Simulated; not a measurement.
# Pb8Li2Mg2P2, BLYP: a self-consistent calculation at fixed positions

Program: an electronic-structure code (development build), plane waves with its own PAW datasets. The cell is a known structure type with other elements put in, then strained and with its atoms displaced. It was generated, and needn't be a real material.

## Input

Lengths are in Å, energies in eV and positions fractional. Keys for the starting density, mixing and convergence are left out.

```yaml
crystal:
  lattice:
    - [3.915451, 5.617354, 0.062206]
    - [3.603943, -5.408978, 0.01766]
    - [-0.089053, -0.033226, -8.377242]
  atoms:
    - { symbol: Pb, position: [0.698487, 0.769081, 0.74878] }
    - { symbol: Pb, position: [0.304233, 0.228877, 0.253902] }
    - { symbol: Pb, position: [0.753463, 0.694722, 0.242115] }
    - { symbol: Pb, position: [0.238076, 0.316559, 0.753975] }
    - { symbol: Li, position: [0.693735, 0.341114, 0.754094] }
    - { symbol: Li, position: [0.330919, 0.672154, 0.246793] }
    - { symbol: Mg, position: [0.992146, 0.996411, 0.996562] }
    - { symbol: Mg, position: [0.006266, 0.992058, 0.504408] }
    - { symbol: P, position: [0.35149, 0.65023, 0.753896] }
    - { symbol: P, position: [0.650227, 0.363326, 0.252091] }
    - { symbol: Pb, position: [0.252095, 0.740651, 0.953483] }
    - { symbol: Pb, position: [0.759622, 0.244089, 0.465662] }
    - { symbol: Pb, position: [0.757942, 0.236655, 0.050234] }
    - { symbol: Pb, position: [0.232932, 0.748289, 0.55184] }
kpoints:
  mp_grid: { grid: [3, 3, 2], shift: [0.5, 0.5, 0.0] }
magnetization:
  spin_polarized: false
scf:
  occupations: { method: fermi_dirac }
  lower_state_search: "off"
hamiltonian:
  pseudopotentials: { kind: paw }
  xc: blyp
basis:
  ecutwfc: 420
```

## Result

- Free energy: -101238.0029 eV per cell, -7231.2859 eV per atom (its zero depends on the PAW datasets)
- Energy extrapolated to zero smearing: -101237.8882 eV per cell
- Valence electrons: 148
- k-points at the start of the run: 10
- Spin: not polarised

Electrons near each atom are the smooth valence density's integral over a sphere (radii in Å: Pb 1.40, Li 1.40, Mg 1.40, P 1.39). The spheres may overlap, only waves up to 11 Å⁻¹ are summed, and the values aren't ionic charges.

| Atom | Electrons |
|---|---|
| Pb 1 | 12.36 |
| Pb 2 | 12.34 |
| Pb 3 | 12.58 |
| Pb 4 | 12.57 |
| Li 5 | 2.76 |
| Li 6 | 2.75 |
| Mg 7 | 9.05 |
| Mg 8 | 9.08 |
| P 9 | 7.01 |
| P 10 | 6.47 |
| Pb 11 | 12.62 |
| Pb 12 | 12.38 |
| Pb 13 | 12.45 |
| Pb 14 | 12.54 |

Long-wave Fourier components of the smooth valence density, as its integral over the cell times exp(-iG·r), in electrons:

| h k l | d, Å | Re | Im |
|---|---|---|---|
| 0 0 1 | 8.376 | 0.51 | 1.53 |
| 1 0 0 | 6.372 | 6.97 | 0.42 |
| 0 1 0 | 6.049 | 5.26 | 1.33 |
| 1 -1 0 | 5.507 | 8.50 | 2.80 |
| 1 0 -1 | 5.126 | -16.2 | -0.83 |
| 1 0 1 | 5.019 | 13.5 | 2.15 |
| 0 1 -1 | 4.934 | 14.5 | 1.67 |
| 0 1 1 | 4.874 | -15.2 | -0.27 |
| 1 -1 -1 | 4.616 | 20.2 | 4.35 |
| 1 -1 1 | 4.586 | -19.0 | 1.85 |
| 0 0 2 | 4.188 | -0.45 | -2.27 |
| 1 1 0 | 3.755 | 26.3 | 1.69 |
| 1 0 -2 | 3.535 | 23.3 | 1.59 |
| 1 0 2 | 3.465 | 28.4 | -0.32 |

This state isn't known to be the ground state.
